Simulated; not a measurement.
# YRuPdGe2, a composed functional: a self-consistent calculation at fixed positions

Program: an electronic-structure code (development build), plane waves with its own PAW datasets. The cell is a crystal's, with a point defect. It was generated, and needn't be a real material.

## Input

Lengths are in Å, energies in eV and positions fractional. Keys for the starting density, mixing and convergence are left out.

```yaml
crystal:
  lattice:
    - [-0.053031, 4.261979, 0.020442]
    - [4.230528, -0.053031, 0.00264]
    - [2.085675, 2.080676, -4.954103]
  atoms:
    - { symbol: "Y", position: [0.969325, 0.989792, 0.009949], spin: 0.0 }
    - { symbol: Ru, position: [0.734732, 0.236431, 0.494866], spin: 2.0 }
    - { symbol: Pd, position: [0.238403, 0.757127, 0.494302], spin: 1.0 }
    - { symbol: Ge, position: [0.361269, 0.35265, 0.253545], spin: 0.0 }
    - { symbol: Ge, position: [0.605548, 0.59886, 0.747332], spin: 0.0 }
kpoints:
  mp_grid: { grid: [3, 3, 2], shift: [0, 0, 0] }
magnetization:
  spin_polarized: true
scf:
  occupations: { method: fermi_dirac, width: 0.142 }
hamiltonian:
  pseudopotentials: { kind: paw }
  xc: { preset: r2scan0, exx: 0.375 }
basis:
  ecutwfc: 500
```

## Result

The hybrid ran on the mesh above. Its free energy and density were then corrected to a 5×5×4 mesh, by adding the change that an r2SCAN run showed between the two meshes.

- Free energy: -25338.7960 eV per cell, -5067.7592 eV per atom (its zero depends on the PAW datasets)
- Valence electrons: 73
- k-points at the start of the run: 10
- Spin: collinear
- Total spin moment of the cell: about 0.3 μB

Electrons near each atom are the smooth valence density's integral over a sphere (radii in Å: Y 1.40, Ru 1.40, Pd 1.40, Ge 1.40). The spheres may overlap, only waves up to 11 Å⁻¹ are summed, and the values aren't ionic charges. The spin moments are the program's own, from other spheres that don't overlap.

| Atom | Electrons | Spin moment, μB |
|---|---|---|
| Y 1 | 8.66 | -0.03 |
| Ru 2 | 15.42 | 0.40 |
| Pd 3 | 17.71 | 0.07 |
| Ge 4 | 13.46 | -0.02 |
| Ge 5 | 13.36 | -0.02 |

Long-wave Fourier components of the smooth valence density, as its integral over the cell times exp(-iG·r), in electrons:

| h k l | d, Å | Re | Im |
|---|---|---|---|
| 0 0 1 | 4.965 | -21.0 | -1.48 |
| 1 0 0 | 3.929 | -9.34 | -2.37 |
| 1 0 1 | 3.902 | -8.26 | 1.37 |
| 0 1 0 | 3.893 | -7.27 | 0.06 |
| 0 1 1 | 3.889 | -9.73 | -4.31 |
| 1 -1 0 | 3.040 | 3.00 | -1.78 |
| 1 1 1 | 2.965 | 2.54 | 3.03 |
| 1 0 -1 | 2.626 | 16.9 | 4.46 |
| 0 1 -1 | 2.609 | 15.5 | 0.52 |
| 0 1 2 | 2.605 | 18.2 | 3.74 |
| 1 0 2 | 2.602 | 17.6 | -0.41 |
| 1 -1 -1 | 2.599 | 22.5 | 1.50 |
| 1 -1 1 | 2.586 | 22.1 | 2.24 |
| 1 1 0 | 2.554 | 22.7 | 2.94 |

This state isn't known to be the ground state.
